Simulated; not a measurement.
# Si2Y2Ni, a composed functional: a self-consistent calculation at fixed positions

Program: an electronic-structure code (development build), plane waves with its own PAW datasets. The cell is a known structure type with other elements put in, then strained and with its atoms displaced. It was generated, and needn't be a real material.

## Input

Lengths are in Å, energies in eV and positions fractional. Keys for the starting density, mixing and convergence are left out.

```yaml
crystal:
  lattice:
    - [0.001994, 0.021501, 4.038959]
    - [4.308444, -2.901263, 2.006354]
    - [4.278192, 2.858675, -2.002089]
  atoms:
    - { symbol: Si, position: [0.781826, 0.726517, 0.263951], spin: 0.0 }
    - { symbol: Si, position: [0.192695, 0.310521, 0.699895], spin: 0.0 }
    - { symbol: "Y", position: [0.562669, 0.659607, 0.702302], spin: 0.0 }
    - { symbol: "Y", position: [0.542349, 0.249986, 0.324727], spin: 0.0 }
    - { symbol: Ni, position: [0.974568, 0.021071, 0.001128], spin: 2.0 }
kpoints:
  mp_grid: { grid: [5, 4, 4], shift: [0, 0, 0] }
magnetization:
  spin_polarized: true
scf:
  occupations: { method: fermi_dirac }
hamiltonian:
  pseudopotentials: { kind: paw }
  xc: { preset: r2scan0, exx: 0.172 }
basis:
  ecutwfc: 500
```

## Result

- Free energy: -14842.8159 eV per cell, -2968.5632 eV per atom (its zero depends on the PAW datasets)
- Energy extrapolated to zero smearing: -14842.8002 eV per cell
- Valence electrons: 48
- k-points at the start of the run: 42
- Spin: collinear
- Total spin moment of the cell: about 1.7 μB

Electrons near each atom are the smooth valence density's integral over a sphere (radii in Å: Si 1.40, Y 1.40, Ni 1.38). The spheres may overlap, only waves up to 11 Å⁻¹ are summed, and the values aren't ionic charges. The spin moments are the program's own, from other spheres that don't overlap.

| Atom | Electrons | Spin moment, μB |
|---|---|---|
| Si 1 | 3.46 | -0.01 |
| Si 2 | 3.56 | -0.01 |
| Y 3 | 8.95 | 0.12 |
| Y 4 | 8.88 | 0.16 |
| Ni 5 | 17.41 | 0.92 |

Long-wave Fourier components of the smooth valence density, as its integral over the cell times exp(-iG·r), in electrons:

| h k l | d, Å | Re | Im |
|---|---|---|---|
| 0 1 0 | 4.817 | 10.3 | -3.21 |
| 0 0 1 | 4.774 | 9.11 | 0.28 |
| 0 1 1 | 4.293 | 8.60 | -4.52 |
| 1 1 0 | 3.656 | 14.1 | 0.35 |
| 1 0 -1 | 3.653 | 16.5 | 1.25 |
| 1 0 0 | 3.327 | 3.94 | 6.15 |
| 1 1 -1 | 3.295 | 3.39 | 0.00 |
| 0 1 -1 | 2.890 | 20.7 | 2.43 |
| 1 -1 -1 | 2.636 | 18.3 | 0.55 |
| 1 1 1 | 2.624 | 20.2 | -0.63 |
| 1 2 0 | 2.622 | 20.4 | 0.44 |
| 1 0 -2 | 2.606 | 18.4 | 1.26 |
| 0 2 1 | 2.575 | 17.9 | -0.07 |
| 0 1 2 | 2.555 | 19.4 | -0.94 |

This state isn't known to be the ground state.
